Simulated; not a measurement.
# Ge4Pt4Y2, a composed functional: a self-consistent calculation at fixed positions

Program: an electronic-structure code (development build), plane waves with its own PAW datasets. The cell is a known structure type with other elements put in, then strained and with its atoms displaced. It was generated, and needn't be a real material.

## Input

Lengths are in Å, energies in eV and positions fractional. Keys for the starting density, mixing and convergence are left out.

```yaml
crystal:
  lattice:
    - [4.273949, 0.111913, -0.047617]
    - [0.111913, 4.294916, 0.019682]
    - [-0.107946, 0.04462, 9.616814]
  atoms:
    - { symbol: Ge, position: [0.969883, 0.998644, 0.484947] }
    - { symbol: Ge, position: [0.529402, 0.503495, 0.495781] }
    - { symbol: Pt, position: [0.037583, 0.991849, 0.999438] }
    - { symbol: Pt, position: [0.469211, 0.545437, 0.004517] }
    - { symbol: Pt, position: [0.967027, 0.491489, 0.645725] }
    - { symbol: Pt, position: [0.466716, 0.004856, 0.343364] }
    - { symbol: Ge, position: [0.010236, 0.501454, 0.888124] }
    - { symbol: Ge, position: [0.524822, 0.961809, 0.110176] }
    - { symbol: "Y", position: [0.01006, 0.434011, 0.265829] }
    - { symbol: "Y", position: [0.456822, 0.006134, 0.767723] }
kpoints:
  mp_grid: { grid: [4, 4, 2], shift: [0.0, 0.5, 0.5] }
magnetization:
  spin_polarized: false
scf:
  occupations: { method: fermi_dirac }
  lower_state_search: "off"
hamiltonian:
  pseudopotentials: { kind: paw }
  xc: { exchange: r2scan, correlation: pbesol }
basis:
  ecutwfc: 500
```

## Result

- Free energy: -75173.1948 eV per cell, -7517.3195 eV per atom (its zero depends on the PAW datasets)
- Energy extrapolated to zero smearing: -75173.1380 eV per cell
- Valence electrons: 150
- k-points at the start of the run: 16
- Spin: not polarised

Electrons near each atom are the smooth valence density's integral over a sphere (radii in Å: Ge 1.40, Pt 1.40, Y 1.40). The spheres may overlap, only waves up to 11 Å⁻¹ are summed, and the values aren't ionic charges.

| Atom | Electrons |
|---|---|
| Ge 1 | 13.21 |
| Ge 2 | 13.26 |
| Pt 3 | 17.52 |
| Pt 4 | 17.68 |
| Pt 5 | 17.30 |
| Pt 6 | 17.46 |
| Ge 7 | 13.90 |
| Ge 8 | 14.29 |
| Y 9 | 8.92 |
| Y 10 | 8.79 |

Long-wave Fourier components of the smooth valence density, as the integral over the cell of the density times exp(-iG·r), in electrons:

| h k l | d, Å | Re | Im |
|---|---|---|---|
| 0 0 1 | 9.615 | 8.22 | -2.63 |
| 0 0 2 | 4.807 | 32.0 | 4.84 |
| 0 1 0 | 4.290 | 0.80 | 3.39 |
| 1 0 0 | 4.269 | 0.29 | -3.13 |
| 1 0 -1 | 3.935 | -0.84 | -31.1 |
| 0 1 1 | 3.933 | 2.00 | -16.1 |
| 0 1 -1 | 3.903 | 3.08 | 30.3 |
| 1 0 1 | 3.869 | -3.57 | 12.5 |
| 1 0 -2 | 3.229 | -5.83 | 0.86 |
| 0 1 2 | 3.217 | 1.19 | 12.1 |
| 0 0 3 | 3.205 | 15.4 | -2.24 |
| 0 1 -2 | 3.185 | -4.09 | 2.72 |
| 1 0 2 | 3.156 | 7.28 | 1.41 |
| 1 1 0 | 3.109 | -10.2 | -11.4 |

This state isn't known to be the ground state.
